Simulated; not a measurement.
# Se4Nb2Na2, r2SCAN: a self-consistent calculation at fixed positions

Program: an electronic-structure code (development build), plane waves with its own PAW datasets. The cell is strained, with displaced atoms. It was generated, and needn't be a real material.

## Input

Lengths are in Å, energies in eV and positions fractional. Keys for the starting density, mixing and convergence are left out.

```yaml
crystal:
  lattice:
    - [1.716862, 3.059927, 0.040728]
    - [-1.822895, 3.121145, 0.043434]
    - [-0.011961, 0.214803, 15.78698]
  atoms:
    - { symbol: Se, position: [0.335228, 0.322994, 0.145234] }
    - { symbol: Se, position: [0.720114, 0.629236, 0.632862] }
    - { symbol: Se, position: [0.380104, 0.346423, 0.363287] }
    - { symbol: Se, position: [0.636953, 0.694506, 0.85924] }
    - { symbol: Nb, position: [0.991995, 0.043566, 0.257262] }
    - { symbol: Nb, position: [0.988464, 0.00486, 0.749449] }
    - { symbol: Na, position: [0.987596, 0.987866, 0.006221] }
    - { symbol: Na, position: [0.008886, 0.988504, 0.499532] }
kpoints:
  mp_grid: { grid: [6, 6, 2], shift: [0.5, 0.5, 0.5] }
magnetization:
  spin_polarized: false
scf:
  occupations: { method: methfessel_paxton, width: 0.0162 }
  lower_state_search: "off"
hamiltonian:
  pseudopotentials: { kind: paw }
  xc: r2scan
basis:
  ecutwfc: 500
```

## Result

- Free energy: -34025.6798 eV per cell, -4253.2100 eV per atom (its zero depends on the PAW datasets)
- Energy extrapolated to zero smearing: -34025.6798 eV per cell
- Valence electrons: 108
- k-points at the start of the run: 36
- Spin: not polarised

Electrons near each atom are the smooth valence density's integral over a sphere (radii in Å: Se 1.40, Nb 1.40, Na 1.40). The spheres may overlap, only waves up to 11 Å⁻¹ are summed, and the values aren't ionic charges.

| Atom | Electrons |
|---|---|
| Se 1 | 15.18 |
| Se 2 | 15.14 |
| Se 3 | 15.25 |
| Se 4 | 15.17 |
| Nb 5 | 11.22 |
| Nb 6 | 11.11 |
| Na 7 | 8.24 |
| Na 8 | 8.28 |

Long-wave Fourier components of the smooth valence density, as the integral over the cell of the density times exp(-iG·r), in electrons:

| h k l | d, Å | Re | Im |
|---|---|---|---|
| 0 0 1 | 15.783 | -1.88 | -0.88 |
| 0 0 2 | 7.891 | -16.9 | 0.46 |
| 0 0 3 | 5.261 | -0.74 | 0.84 |
| 0 0 4 | 3.946 | -15.9 | -2.42 |
| 0 0 5 | 3.156 | 3.57 | -0.25 |
| 0 1 0 | 3.117 | 4.38 | -1.71 |
| 1 1 0 | 3.088 | 7.41 | 1.53 |
| 0 1 1 | 3.066 | -26.8 | 1.22 |
| 0 1 -1 | 3.049 | 33.7 | 1.16 |
| 1 1 1 | 3.046 | 25.7 | -3.67 |
| 1 0 0 | 3.026 | 4.01 | 3.12 |
| 1 1 -1 | 3.015 | -29.8 | 2.50 |
| 1 0 1 | 2.978 | -29.0 | 1.19 |
| 1 0 -1 | 2.965 | 25.6 | -5.04 |

This state isn't known to be the ground state.
